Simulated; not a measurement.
# K4O6Se2, PBE: a self-consistent calculation at fixed positions

Program: an electronic-structure code (development build), plane waves with its own PAW datasets. The cell is a known structure type with other elements put in, at an estimated volume. It was generated, and needn't be a real material.

## Input

Lengths are in Å, energies in eV and positions fractional. Keys for the starting density, mixing and convergence are left out.

```yaml
crystal:
  lattice:
    - [3.08059, 5.335736, 0.0]
    - [-3.08059, 5.335736, 0.0]
    - [0.0, 0.0, 6.936357]
  atoms:
    - { symbol: K, position: [0.0, 0.0, 0.0] }
    - { symbol: O, position: [0.269, 0.1126, 0.2595] }
    - { symbol: O, position: [0.6184, 0.269, 0.2595] }
    - { symbol: O, position: [0.1126, 0.6184, 0.2595] }
    - { symbol: O, position: [0.731, 0.8874, 0.7405] }
    - { symbol: O, position: [0.3816, 0.731, 0.7405] }
    - { symbol: O, position: [0.8874, 0.3816, 0.7405] }
    - { symbol: K, position: [0.3333, 0.3334, 0.6246] }
    - { symbol: K, position: [0.6667, 0.6666, 0.3754] }
    - { symbol: Se, position: [0.3333, 0.3334, 0.14428] }
    - { symbol: Se, position: [0.6667, 0.6666, 0.85572] }
    - { symbol: K, position: [0.0, 0.0, 0.5] }
kpoints:
  mp_grid: { grid: [4, 4, 3], shift: [0.0, 0.0, 0.0] }
magnetization:
  spin_polarized: false
scf:
  occupations: { method: fermi_dirac, width: 0.0388 }
  lower_state_search: "off"
hamiltonian:
  pseudopotentials: { kind: paw }
  xc: pbe
basis:
  ecutwfc: 420
```

## Result

- Free energy: -20496.4507 eV per cell, -1708.0376 eV per atom (its zero depends on the PAW datasets)
- Energy extrapolated to zero smearing: -20496.4507 eV per cell
- Valence electrons: 104
- k-points at the start of the run: 26
- Spin: not polarised

Electrons near each atom are the smooth valence density's integral over a sphere (radii in Å: K 1.40, O 0.95, Se 1.40). The spheres may overlap, only waves up to 11 Å⁻¹ are summed, and the values aren't ionic charges.

| Atom | Electrons |
|---|---|
| K 1 | 7.89 |
| O 2 | 5.65 |
| O 3 | 5.65 |
| O 4 | 5.65 |
| O 5 | 5.65 |
| O 6 | 5.65 |
| O 7 | 5.65 |
| K 8 | 7.85 |
| K 9 | 7.85 |
| Se 10 | 16.09 |
| Se 11 | 16.09 |
| K 12 | 7.88 |

Long-wave Fourier components of the smooth valence density, as the integral over the cell of the density times exp(-iG·r), in electrons:

| h k l | d, Å | Re | Im |
|---|---|---|---|
| 0 0 1 | 6.936 | 4.75 | 0.00 |
| 0 1 0 | 5.336 | -7.49 | 0.00 |
| 1 0 0 | 5.336 | -7.47 | 0.00 |
| 1 1 0 | 5.336 | -7.47 | 0.00 |
| 0 1 1 | 4.229 | -22.6 | 0.00 |
| 0 1 -1 | 4.229 | 16.4 | 0.00 |
| 1 0 1 | 4.229 | -22.6 | 0.00 |
| 1 0 -1 | 4.229 | 16.4 | 0.00 |
| 1 1 1 | 4.229 | 16.4 | 0.00 |
| 1 1 -1 | 4.229 | -22.6 | 0.00 |
| 0 0 2 | 3.468 | -23.1 | 0.00 |
| 1 -1 0 | 3.081 | 32.9 | 0.00 |
| 1 2 0 | 3.081 | 32.9 | 0.00 |
| 2 1 0 | 3.081 | 32.9 | 0.00 |

This state isn't known to be the ground state.
